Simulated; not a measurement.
# ErSn3CeSi2Cr2C, PBE: a self-consistent calculation at fixed positions

Program: an electronic-structure code (development build), plane waves with its own PAW datasets. The cell is a stack of two films. It was generated, and needn't be a real material.

## Input

Lengths are in Å, energies in eV and positions fractional. Keys for the starting density, mixing and convergence are left out.

```yaml
crystal:
  lattice:
    - [4.349984, 0.008547, -0.07361]
    - [-0.009804, -5.184963, 0.191744]
    - [-0.159977, -0.363292, 9.236194]
  atoms:
    - { symbol: Er, position: [0.207776, 0.880992, 0.379722] }
    - { symbol: Sn, position: [0.666943, 0.365681, 0.353585] }
    - { symbol: Sn, position: [0.680676, 0.874199, 0.121551] }
    - { symbol: Sn, position: [0.228787, 0.408365, 0.126325] }
    - { symbol: Ce, position: [0.93953, 0.393872, 0.667868] }
    - { symbol: Si, position: [0.446958, 0.583806, 0.861171] }
    - { symbol: Si, position: [0.446641, 0.166534, 0.873612] }
    - { symbol: Cr, position: [0.440372, 0.873631, 0.668352] }
    - { symbol: Cr, position: [0.915485, 0.889221, 0.881647] }
    - { symbol: C, position: [0.935682, 0.874452, 0.656269] }
kpoints:
  mp_grid: { grid: [4, 4, 2], shift: [0.0, 0.0, 0.5] }
magnetization:
  spin_polarized: false
scf:
  occupations: { method: fermi_dirac, width: 0.0571 }
  lower_state_search: "off"
hamiltonian:
  pseudopotentials: { kind: paw }
  xc: pbe
total_charge: 2
basis:
  ecutwfc: 420
```

## Result

- Free energy: -45034.2227 eV per cell, -4503.4223 eV per atom (its zero depends on the PAW datasets)
- Energy extrapolated to zero smearing: -45034.0402 eV per cell
- Valence electrons: 114
- k-points at the start of the run: 16
- Spin: not polarised

Electrons near each atom are the smooth valence density's integral over a sphere (radii in Å: Er 1.40, Sn 1.40, Ce 1.40, Si 1.40, Cr 1.40, C 1.06). The spheres may overlap, only waves up to 11 Å⁻¹ are summed, and the values aren't ionic charges.

| Atom | Electrons |
|---|---|
| Er 1 | 19.88 |
| Sn 2 | 12.17 |
| Sn 3 | 12.23 |
| Sn 4 | 12.12 |
| Ce 5 | 9.25 |
| Si 6 | 3.64 |
| Si 7 | 3.53 |
| Cr 8 | 13.45 |
| Cr 9 | 13.39 |
| C 10 | 3.56 |

Long-wave Fourier components of the smooth valence density, as its integral over the cell times exp(-iG·r), in electrons:

| h k l | d, Å | Re | Im |
|---|---|---|---|
| 0 0 1 | 9.213 | -3.85 | -4.64 |
| 0 1 0 | 5.173 | 17.1 | 18.6 |
| 0 1 1 | 4.665 | -8.71 | 6.15 |
| 0 0 2 | 4.606 | -12.2 | 3.52 |
| 0 1 -1 | 4.371 | 4.08 | -7.70 |
| 1 0 0 | 4.348 | 1.05 | -4.50 |
| 1 0 -1 | 3.985 | 10.1 | 4.22 |
| 1 0 1 | 3.881 | -4.76 | 14.8 |
| 0 1 2 | 3.578 | -2.05 | 10.9 |
| 1 -1 0 | 3.332 | -4.39 | -3.06 |
| 1 1 0 | 3.325 | 5.75 | -1.67 |
| 0 1 -2 | 3.317 | 4.70 | -9.44 |
| 1 0 -2 | 3.217 | 1.70 | -11.0 |
| 1 -1 -1 | 3.211 | 31.7 | 23.2 |

This state isn't known to be the ground state.
